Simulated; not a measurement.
# PrSi2Os2, PBE +U: a self-consistent calculation at fixed positions

Program: an electronic-structure code (development build), plane waves with its own PAW datasets. The cell is strained, with displaced atoms. It was generated, and needn't be a real material.

## Input

Lengths are in Å, energies in eV and positions fractional. Keys for the starting density, mixing and convergence are left out.

```yaml
crystal:
  lattice:
    - [-0.054454, 4.309512, -0.003431]
    - [4.291505, -0.054454, 0.069773]
    - [2.035649, 2.131604, -5.009993]
  atoms:
    - { symbol: Pr, position: [0.006417, 0.998903, 0.998336], spin: 2, spin_axis: [1.0, 0.0, 0.0] }
    - { symbol: Si, position: [0.364314, 0.369271, 0.25835] }
    - { symbol: Si, position: [0.613372, 0.641798, 0.74562] }
    - { symbol: Os, position: [0.751269, 0.250299, 0.496562], spin: 2, spin_axis: [-0.5, 0.86602, 0.0] }
    - { symbol: Os, position: [0.248277, 0.73468, 0.496717], spin: 2, spin_axis: [-0.49999, -0.86603, 0.0] }
kpoints:
  mp_grid: { grid: [5, 5, 4], shift: [0.5, 0.5, 0.5] }
magnetization:
  noncollinear: true
  spin_orbit: false
scf:
  occupations: { method: fermi_dirac }
hamiltonian:
  pseudopotentials: { kind: paw }
  xc: pbe
  hubbard:
    projectors: all-electron-ortho-atomic
    sites:
      - { species: Os, l: d, u: 3.14, j: 0.92 }
      - { species: Pr, l: f, u: 4.48, j: 0.57 }
basis:
  ecutwfc: 420
```

## Result

- Free energy: -30973.7703 eV per cell, -6194.7541 eV per atom (its zero depends on the PAW datasets)
- Energy extrapolated to zero smearing: -30973.7238 eV per cell
- Valence electrons: 53
- k-points at the start of the run: 100
- Spin: spinor wavefunctions
- Total spin moment of the cell: about (0.1, 0.0, 0.0) μB

Electrons near each atom are the smooth valence density's integral over a sphere (radii in Å: Pr 1.40, Si 1.40, Os 1.40). The spheres may overlap, only waves up to 11 Å⁻¹ are summed, and the values aren't ionic charges. The spin moments are the program's own, under a smooth weight round each atom that overlaps its neighbours', so an atom can show some of a neighbour's spin and they needn't add up to the total.

| Atom | Electrons | Spin moment (x, y, z), μB |
|---|---|---|
| Pr 1 | 10.33 | 0.08, -0.03, 0.00 |
| Si 2 | 3.81 | 0.00, 0.00, 0.00 |
| Si 3 | 3.72 | 0.00, 0.00, 0.00 |
| Os 4 | 14.95 | -0.01, 0.00, 0.00 |
| Os 5 | 14.96 | -0.01, 0.00, 0.00 |

Eigenvalues of the Hubbard occupation matrices (spin and orbital together):

- Pr 1 4f: 0.01 0.01 0.01 0.01 0.01 0.01 0.01 0.01 0.01 0.01 0.01 0.01 0.99 0.99
- Os 4 5d: 0.61 0.62 0.73 0.73 0.74 0.74 0.75 0.75 0.80 0.80
- Os 5 5d: 0.62 0.62 0.73 0.74 0.74 0.74 0.75 0.75 0.80 0.80

Long-wave Fourier components of the smooth valence density, as the integral over the cell of the density times exp(-iG·r), in electrons:

| h k l | d, Å | Re | Im |
|---|---|---|---|
| 0 0 1 | 5.041 | -17.0 | -0.46 |
| 0 1 0 | 3.994 | 4.06 | 0.09 |
| 1 0 1 | 3.963 | 4.89 | -0.39 |
| 1 0 0 | 3.961 | 5.17 | -0.51 |
| 0 1 1 | 3.901 | 5.95 | 0.34 |
| 1 -1 0 | 3.079 | -10.7 | 0.87 |
| 1 1 1 | 3.002 | -10.5 | -1.37 |
| 0 1 -1 | 2.688 | 6.65 | -0.03 |
| 1 -1 1 | 2.656 | 20.2 | -0.60 |
| 1 0 2 | 2.651 | 5.78 | -0.03 |
| 1 0 -1 | 2.649 | 5.43 | -0.14 |
| 1 1 0 | 2.605 | 19.7 | 0.61 |
| 0 1 2 | 2.604 | 4.61 | -0.01 |
| 1 -1 -1 | 2.600 | 19.8 | -1.30 |

This state isn't known to be the ground state. An open f shell has many self-consistent states, and a run often ends in a higher one.
